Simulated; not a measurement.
# Sb4Ni2Pr2, r2SCAN +U: a self-consistent calculation at fixed positions

Program: an electronic-structure code (development build), plane waves with its own PAW datasets. The cell is a known structure type with other elements put in, at an estimated volume. It was generated, and needn't be a real material.

## Input

Lengths are in Å, energies in eV and positions fractional. Keys for the starting density, mixing and convergence are left out.

```yaml
crystal:
  lattice:
    - [4.2453077, 0.0, 0.0]
    - [0.0, 4.2453077, 0.0]
    - [0.0, 0.0, 10.02167127]
  atoms:
    - { symbol: Sb, position: [0.25, 0.25, 0.6565] }
    - { symbol: Sb, position: [0.75, 0.75, 0.3435] }
    - { symbol: Ni, position: [0.75, 0.25, 0.0], spin: 2.0 }
    - { symbol: Ni, position: [0.25, 0.75, 0.0], spin: 2.0 }
    - { symbol: Pr, position: [0.25, 0.25, 0.2503], spin: 2.0 }
    - { symbol: Pr, position: [0.75, 0.75, 0.7497], spin: 2.0 }
    - { symbol: Sb, position: [0.75, 0.25, 0.5] }
    - { symbol: Sb, position: [0.25, 0.75, 0.5] }
kpoints:
  mp_grid: { grid: [4, 4, 2], shift: [0.5, 0.5, 0.0] }
magnetization:
  spin_polarized: true
scf:
  occupations: { method: cold, width: 0.0144 }
hamiltonian:
  pseudopotentials: { kind: paw }
  xc: r2scan
  hubbard:
    projectors: all-electron-ortho-atomic
    sites:
      - { species: Ni, l: d, u_eff: 1.63 }
      - { species: Pr, l: f, u_eff: 2.88 }
basis:
  ecutwfc: 500
```

## Result

- Free energy: -51574.1471 eV per cell, -6446.7684 eV per atom (its zero depends on the PAW datasets)
- Energy extrapolated to zero smearing: -51574.1470 eV per cell
- Valence electrons: 122
- k-points at the start of the run: 16 (the crystal's symmetry wasn't imposed)
- Spin: collinear
- Total spin moment of the cell: about 6.8 μB

Electrons near each atom are the smooth valence density's integral over a sphere (radii in Å: Sb 1.40, Ni 1.38, Pr 1.40). The spheres may overlap, only waves up to 11 Å⁻¹ are summed, and the values aren't ionic charges. The spin moments are the program's own, from other spheres that don't overlap.

| Atom | Electrons | Spin moment, μB |
|---|---|---|
| Sb 1 | 13.61 | 0.02 |
| Sb 2 | 13.61 | 0.03 |
| Ni 3 | 17.07 | 1.04 |
| Ni 4 | 17.05 | 1.08 |
| Pr 5 | 10.51 | 2.09 |
| Pr 6 | 10.51 | 2.10 |
| Sb 7 | 13.72 | 0.01 |
| Sb 8 | 13.72 | 0.01 |

Long-wave Fourier components of the smooth valence density, as its integral over the cell times exp(-iG·r), in electrons:

| h k l | d, Å | Re | Im |
|---|---|---|---|
| 0 0 1 | 10.022 | -9.00 | 0.00 |
| 0 0 2 | 5.011 | 28.5 | 0.00 |
| 0 1 1 | 3.909 | 2.69 | 0.01 |
| 0 1 -1 | 3.909 | -2.68 | 0.01 |
| 1 0 1 | 3.909 | 2.68 | 0.03 |
| 1 0 -1 | 3.909 | -2.68 | 0.03 |
| 0 0 3 | 3.341 | 28.4 | 0.00 |
| 0 1 2 | 3.239 | -17.2 | 0.01 |
| 0 1 -2 | 3.239 | 17.2 | 0.00 |
| 1 0 2 | 3.239 | -17.2 | 0.04 |
| 1 0 -2 | 3.239 | 17.2 | 0.04 |
| 1 1 0 | 3.002 | 16.0 | 0.00 |
| 1 -1 0 | 3.002 | -16.1 | 0.00 |
| 1 1 1 | 2.876 | 19.0 | 0.00 |

A later search on this cell and these settings reached a lower state, so the state above isn't the ground state. An open f shell has many self-consistent states, and a run often ends in a higher one.
